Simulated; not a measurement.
# S14C, a composed functional: a self-consistent calculation at fixed positions

Program: an electronic-structure code (development build), plane waves with its own PAW datasets. The cell is disordered. It was generated, and needn't be a real material.

## Input

Lengths are in Å, energies in eV and positions fractional. Keys for the starting density, mixing and convergence are left out.

```yaml
crystal:
  lattice:
    - [7.863021, 0.574239, 0.717633]
    - [0.520135, 7.280675, -0.557548]
    - [-0.655758, -1.629166, 7.402139]
  atoms:
    - { symbol: S, position: [0.536389, 0.500912, 0.325562] }
    - { symbol: S, position: [0.825849, 0.265538, 0.476737] }
    - { symbol: S, position: [0.211743, 0.145558, 0.377935] }
    - { symbol: S, position: [0.581785, 0.934203, 0.451777] }
    - { symbol: S, position: [0.705327, 0.179418, 0.822623] }
    - { symbol: S, position: [0.426638, 0.031773, 0.997164] }
    - { symbol: S, position: [0.207169, 0.643447, 0.151222] }
    - { symbol: S, position: [0.57996, 0.614207, 0.968898] }
    - { symbol: S, position: [0.326793, 0.336209, 0.773463] }
    - { symbol: S, position: [0.93531, 0.371902, 0.135481] }
    - { symbol: S, position: [0.069342, 0.983294, 0.846421] }
    - { symbol: S, position: [0.816274, 0.924115, 0.12483] }
    - { symbol: C, position: [0.308553, 0.66797, 0.637789] }
    - { symbol: S, position: [0.957543, 0.553319, 0.817831] }
    - { symbol: S, position: [0.950041, 0.717191, 0.484371] }
kpoints:
  mp_grid: { grid: [3, 3, 3], shift: [0.5, 0.5, 0.0] }
magnetization:
  spin_polarized: false
scf:
  occupations: { method: cold, width: 0.1652 }
  lower_state_search: "off"
hamiltonian:
  pseudopotentials: { kind: paw }
  xc: { exchange: r2scan, correlation: pbe }
total_charge: 1
basis:
  ecutwfc: 500
```

## Result

- Free energy: -12899.1720 eV per cell, -859.9448 eV per atom (its zero depends on the PAW datasets)
- Energy extrapolated to zero smearing: -12899.1771 eV per cell
- Valence electrons: 87
- k-points at the start of the run: 14
- Spin: not polarised

Electrons near each atom are the smooth valence density's integral over a sphere (radii in Å: S 1.32, C 1.06). The spheres may overlap, only waves up to 11 Å⁻¹ are summed, and the values aren't ionic charges.

| Atom | Electrons |
|---|---|
| S 1 | 4.64 |
| S 2 | 4.66 |
| S 3 | 4.64 |
| S 4 | 4.64 |
| S 5 | 4.67 |
| S 6 | 4.65 |
| S 7 | 4.64 |
| S 8 | 4.65 |
| S 9 | 4.66 |
| S 10 | 4.66 |
| S 11 | 4.67 |
| S 12 | 4.65 |
| C 13 | 2.71 |
| S 14 | 4.66 |
| S 15 | 4.67 |

Long-wave Fourier components of the smooth valence density, as its integral over the cell times exp(-iG·r), in electrons:

| h k l | d, Å | Re | Im |
|---|---|---|---|
| 1 0 0 | 7.840 | 2.67 | 3.13 |
| 0 0 1 | 7.270 | 4.77 | -0.29 |
| 0 1 0 | 6.932 | -1.74 | -0.75 |
| 0 1 -1 | 5.970 | -2.97 | 0.76 |
| 1 1 0 | 5.590 | 0.51 | 2.03 |
| 1 0 1 | 5.408 | 1.78 | 0.21 |
| 1 0 -1 | 5.257 | -2.82 | -1.09 |
| 1 1 -1 | 4.985 | 4.97 | -1.78 |
| 1 -1 0 | 4.870 | -3.30 | 1.00 |
| 1 -1 1 | 4.545 | 4.15 | -1.82 |
| 0 1 1 | 4.410 | 2.48 | 1.06 |
| 1 1 1 | 4.029 | -4.36 | 0.27 |
| 2 0 0 | 3.920 | 2.04 | 3.66 |
| 0 1 -2 | 3.698 | 0.19 | 1.35 |

This state isn't known to be the ground state.
